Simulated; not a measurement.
# CsO3H3, a composed functional: a self-consistent calculation at fixed positions

Program: an electronic-structure code (development build), plane waves with its own PAW datasets. The system is an isolated atom, molecule or cluster in a periodic box.

## Input

Lengths are in Å, energies in eV and positions fractional. Keys for the starting density, mixing and convergence are left out.

```yaml
crystal:
  lattice:
    - [15.374824, 0.0, 0.0]
    - [0.0, 15.108573, 0.0]
    - [0.0, 0.0, 13.169954]
  atoms:
    - { symbol: Cs, position: [0.476945413, 0.518191806, 0.402189746] }
    - { symbol: O, position: [0.345690814, 0.639325408, 0.482352024] }
    - { symbol: H, position: [0.344512595, 0.649416236, 0.554478692] }
    - { symbol: O, position: [0.470308487, 0.350583764, 0.526367723] }
    - { symbol: H, position: [0.473137654, 0.367308302, 0.597810254] }
    - { symbol: O, position: [0.645001529, 0.610955288, 0.456759537] }
    - { symbol: H, position: [0.655487405, 0.615135222, 0.5359359] }
kpoints:
  mp_grid: { grid: [1, 1, 1], shift: [0.0, 0.0, 0.0] }
magnetization:
  spin_polarized: false
scf:
  occupations: { method: fermi_dirac }
  lower_state_search: "off"
hamiltonian:
  pseudopotentials: { kind: paw }
  xc:
    exchange: { pbe: { weight: 1.0, kappa: 1.175, mu: 0.1114 } }
    correlation: lda
basis:
  ecutwfc: 420
```

## Result

- Free energy: -7371.6975 eV per cell, -1053.0996 eV per atom (its zero depends on the PAW datasets)
- Energy extrapolated to zero smearing: -7371.4300 eV per cell
- Valence electrons: 30
- k-points at the start of the run: 1
- Spin: not polarised

Electrons near each atom are the smooth valence density's integral over a sphere (radii in Å: Cs 1.40, O 0.95, H 0.66). The spheres may overlap, only waves up to 11 Å⁻¹ are summed, and the values aren't ionic charges.

| Atom | Electrons |
|---|---|
| Cs 1 | 6.68 |
| O 2 | 5.61 |
| H 3 | 1.07 |
| O 4 | 5.59 |
| H 5 | 1.04 |
| O 6 | 5.51 |
| H 7 | 0.86 |

Long-wave Fourier components of the smooth valence density, as its integral over the cell times exp(-iG·r), in electrons:

| h k l | d, Å | Re | Im |
|---|---|---|---|
| 1 0 0 | 15.375 | -23.2 | -2.69 |
| 0 1 0 | 15.109 | -22.1 | 5.28 |
| 0 0 1 | 13.170 | -27.2 | -5.09 |
| 1 1 0 | 10.776 | 17.4 | 0.15 |
| 1 -1 0 | 10.776 | 17.4 | 2.43 |
| 1 0 1 | 10.002 | 21.2 | 6.60 |
| 1 0 -1 | 10.002 | 20.3 | -1.60 |
| 0 1 1 | 9.928 | 22.7 | -0.02 |
| 0 1 -1 | 9.928 | 16.7 | -9.85 |
| 1 1 1 | 8.340 | -17.9 | -4.11 |
| 1 1 -1 | 8.340 | -12.7 | 3.78 |
| 1 -1 1 | 8.340 | -13.1 | -6.44 |
| 1 -1 -1 | 8.340 | -17.3 | 2.24 |
| 2 0 0 | 7.687 | 8.89 | 4.27 |

This state isn't known to be the ground state.
